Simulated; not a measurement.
# Pb2Ga2Sb4As, LDA: a self-consistent calculation at fixed positions

Program: an electronic-structure code (development build), plane waves with its own PAW datasets. The cell is a crystal's, with a point defect. It was generated, and needn't be a real material.

## Input

Lengths are in Å, energies in eV and positions fractional. Keys for the starting density, mixing and convergence are left out.

```yaml
crystal:
  lattice:
    - [4.360432, -0.03298, -0.063204]
    - [2.264769, -11.176893, -0.206514]
    - [0.063544, -0.068592, -4.500356]
  atoms:
    - { symbol: Pb, position: [0.150204, 0.716905, 0.743064] }
    - { symbol: Pb, position: [0.882384, 0.264905, 0.231141] }
    - { symbol: Ga, position: [0.166553, 0.000629, 0.98458] }
    - { symbol: Ga, position: [0.834334, 0.004079, 0.483193] }
    - { symbol: Sb, position: [0.441257, 0.182397, 0.708939] }
    - { symbol: Sb, position: [0.612511, 0.802394, 0.276792] }
    - { symbol: Sb, position: [0.759346, 0.506639, 0.735121] }
    - { symbol: Sb, position: [0.262862, 0.506652, 0.262578] }
    - { symbol: As, position: [0.676863, 0.62177, 0.173045] }
kpoints:
  mp_grid: { grid: [4, 2, 4], shift: [0.0, 0.5, 0.0] }
magnetization:
  spin_polarized: false
scf:
  occupations: { method: fermi_dirac, width: 0.1238 }
  lower_state_search: "off"
hamiltonian:
  pseudopotentials: { kind: paw }
  xc: lda
basis:
  ecutwfc: 420
```

## Result

- Free energy: -60730.3415 eV per cell, -6747.8157 eV per atom (its zero depends on the PAW datasets)
- Energy extrapolated to zero smearing: -60730.2486 eV per cell
- Valence electrons: 129
- k-points at the start of the run: 16
- Spin: not polarised

Electrons near each atom are the smooth valence density's integral over a sphere (radii in Å: Pb 1.40, Ga 1.40, Sb 1.40, As 1.40). The spheres may overlap, only waves up to 11 Å⁻¹ are summed, and the values aren't ionic charges.

| Atom | Electrons |
|---|---|
| Pb 1 | 12.07 |
| Pb 2 | 11.96 |
| Ga 3 | 11.86 |
| Ga 4 | 11.97 |
| Sb 5 | 13.14 |
| Sb 6 | 13.56 |
| Sb 7 | 13.31 |
| Sb 8 | 13.29 |
| As 9 | 15.05 |

Long-wave Fourier components of the smooth valence density, as its integral over the cell times exp(-iG·r), in electrons:

| h k l | d, Å | Re | Im |
|---|---|---|---|
| 0 1 0 | 11.156 | -7.33 | 11.1 |
| 0 2 0 | 5.578 | 8.69 | -20.1 |
| 0 0 1 | 4.497 | -0.37 | -11.1 |
| 1 1 0 | 4.290 | 2.50 | -10.1 |
| 1 0 0 | 4.266 | -0.75 | 12.6 |
| 0 1 1 | 4.216 | 4.33 | 10.6 |
| 0 1 -1 | 4.128 | -12.0 | -4.06 |
| 1 2 0 | 3.784 | 10.5 | 4.60 |
| 1 -1 0 | 3.737 | 9.21 | -2.08 |
| 0 3 0 | 3.719 | -3.76 | 8.88 |
| 0 2 1 | 3.555 | 9.52 | -1.86 |
| 0 2 -1 | 3.450 | -7.54 | -4.72 |
| 1 1 1 | 3.158 | -10.2 | -19.5 |
| 1 3 0 | 3.141 | 12.5 | 1.37 |

This state isn't known to be the ground state.
